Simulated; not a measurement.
# Br2O2Sc2, r2SCAN: a self-consistent calculation at fixed positions

Program: an electronic-structure code (development build), plane waves with its own PAW datasets. The cell is strained, with displaced atoms. It was generated, and needn't be a real material.

## Input

Lengths are in Å, energies in eV and positions fractional. Keys for the starting density, mixing and convergence are left out.

```yaml
crystal:
  lattice:
    - [3.551129, 0.00862, 0.00238]
    - [0.0096, 3.935814, -0.006599]
    - [0.005831, -0.014519, 8.641079]
  atoms:
    - { symbol: Br, position: [0.236188, 0.252529, 0.158981] }
    - { symbol: Br, position: [0.757424, 0.754581, 0.843474] }
    - { symbol: O, position: [0.755063, 0.768514, 0.463458] }
    - { symbol: O, position: [0.26309, 0.282651, 0.529542] }
    - { symbol: Sc, position: [0.760962, 0.239068, 0.396139] }
    - { symbol: Sc, position: [0.239434, 0.735391, 0.611022] }
kpoints:
  mp_grid: { grid: [5, 5, 2], shift: [0.0, 0.5, 0.5] }
magnetization:
  spin_polarized: false
scf:
  occupations: { method: fermi_dirac }
  lower_state_search: "off"
hamiltonian:
  pseudopotentials: { kind: paw }
  xc: r2scan
basis:
  ecutwfc: 500
```

## Result

- Free energy: -11016.9146 eV per cell, -1836.1524 eV per atom (its zero depends on the PAW datasets)
- Energy extrapolated to zero smearing: -11016.9146 eV per cell
- Valence electrons: 48
- k-points at the start of the run: 25
- Spin: not polarised

Electrons near each atom are the smooth valence density's integral over a sphere (radii in Å: Br 1.40, O 0.95, Sc 1.40). The spheres may overlap, only waves up to 11 Å⁻¹ are summed, and the values aren't ionic charges.

| Atom | Electrons |
|---|---|
| Br 1 | 6.13 |
| Br 2 | 6.14 |
| O 3 | 5.80 |
| O 4 | 5.82 |
| Sc 5 | 9.93 |
| Sc 6 | 9.87 |

Long-wave Fourier components of the smooth valence density, as the integral over the cell of the density times exp(-iG·r), in electrons:

| h k l | d, Å | Re | Im |
|---|---|---|---|
| 0 0 1 | 8.641 | -20.0 | 0.01 |
| 0 0 2 | 4.321 | 9.45 | 0.32 |
| 0 1 0 | 3.936 | -0.58 | 0.06 |
| 0 1 -1 | 3.586 | 13.8 | 1.11 |
| 0 1 1 | 3.577 | -12.6 | -0.67 |
| 1 0 0 | 3.551 | 1.23 | 0.02 |
| 1 0 1 | 3.286 | 4.38 | -0.35 |
| 1 0 -1 | 3.283 | -4.84 | 0.10 |
| 0 1 -2 | 2.914 | -3.85 | -2.20 |
| 0 1 2 | 2.905 | 3.07 | 1.04 |
| 0 0 3 | 2.880 | -7.30 | -0.72 |
| 1 0 2 | 2.745 | -19.3 | 0.54 |
| 1 0 -2 | 2.741 | 18.9 | 0.30 |
| 1 1 0 | 2.643 | -1.35 | 2.72 |

This state isn't known to be the ground state.
